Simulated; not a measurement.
# Sr2CuTaN6, LDA +U: a self-consistent calculation at fixed positions

Program: an electronic-structure code (development build), plane waves with its own PAW datasets. The cell is a known structure type with other elements put in, at an estimated volume. It was generated, and needn't be a real material.

## Input

Lengths are in Å, energies in eV and positions fractional. Keys for the starting density, mixing and convergence are left out.

```yaml
crystal:
  lattice:
    - [0.0, 5.51902596, 0.0]
    - [5.51902596, 0.0, 0.0]
    - [2.75951298, 2.75951298, -3.90753614]
  atoms:
    - { symbol: Sr, position: [0.75, 0.25, 0.5] }
    - { symbol: Sr, position: [0.25, 0.75, 0.5] }
    - { symbol: Cu, position: [0.0, 0.0, 0.0], spin: 1.0 }
    - { symbol: Ta, position: [0.5, 0.5, 0.0] }
    - { symbol: "N", position: [0.2499, 0.2499, 0.5002] }
    - { symbol: "N", position: [0.7501, 0.7501, 0.4998] }
    - { symbol: "N", position: [0.2327, 0.2671, 0.0] }
    - { symbol: "N", position: [0.2671, 0.7673, 0.0] }
    - { symbol: "N", position: [0.7673, 0.7329, 0.0] }
    - { symbol: "N", position: [0.7329, 0.2327, 0.0] }
kpoints:
  mp_grid: { grid: [4, 4, 5], shift: [0.0, 0.0, 0.5] }
magnetization:
  spin_polarized: true
scf:
  occupations: { method: fermi_dirac, width: 0.0319 }
hamiltonian:
  pseudopotentials: { kind: paw }
  xc: lda
  hubbard:
    projectors: all-electron-ortho-atomic
    sites:
      - { species: Cu, l: d, u_eff: 3.53 }
      - { species: "N", l: p, u_eff: 0.0 }
    v: [{ species: [Cu, "N"], l: [d, p], v: 1.39, r_cut: 2.344 }]
total_charge: 2
basis:
  ecutwfc: 420
```

## Result

- Free energy: -25389.8916 eV per cell, -2538.9892 eV per atom (its zero depends on the PAW datasets)
- Energy extrapolated to zero smearing: -25389.8830 eV per cell
- Valence electrons: 80
- k-points at the start of the run: 42 (the crystal's symmetry wasn't imposed)
- Spin: collinear
- Total spin moment of the cell: about 0.0 μB

Electrons near each atom are the smooth valence density's integral over a sphere (radii in Å: Sr 1.40, Cu 1.40, Ta 1.40, N 1.02). The spheres may overlap, only waves up to 11 Å⁻¹ are summed, and the values aren't ionic charges. The spin moments are the program's own, from other spheres that don't overlap.

| Atom | Electrons | Spin moment, μB |
|---|---|---|
| Sr 1 | 8.05 | 0.00 |
| Sr 2 | 8.05 | 0.00 |
| Cu 3 | 19.63 | 0.00 |
| Ta 4 | 12.43 | 0.00 |
| N 5 | 4.61 | 0.35 |
| N 6 | 4.61 | -0.35 |
| N 7 | 4.60 | -0.45 |
| N 8 | 4.60 | -0.43 |
| N 9 | 4.60 | 0.45 |
| N 10 | 4.60 | 0.43 |

Long-wave Fourier components of the smooth valence density, as its integral over the cell times exp(-iG·r), in electrons:

| h k l | d, Å | Re | Im |
|---|---|---|---|
| 0 1 0 | 4.508 | 7.24 | 0.00 |
| 0 1 1 | 4.508 | 7.24 | 0.00 |
| 1 0 0 | 4.508 | 7.24 | 0.00 |
| 1 0 1 | 4.508 | 7.25 | 0.00 |
| 0 0 1 | 3.908 | 19.8 | 0.00 |
| 1 1 1 | 3.902 | 19.7 | 0.00 |
| 1 -1 0 | 3.902 | 19.7 | 0.00 |
| 1 1 0 | 2.761 | 21.8 | 0.00 |
| 1 1 2 | 2.761 | 21.8 | 0.00 |
| 1 -1 1 | 2.761 | 21.8 | 0.00 |
| 1 -1 -1 | 2.761 | 21.8 | 0.00 |
| 0 2 1 | 2.760 | 22.2 | 0.00 |
| 2 0 1 | 2.760 | 22.2 | 0.00 |
| 0 1 2 | 2.356 | 7.98 | 0.00 |

This state isn't known to be the ground state.
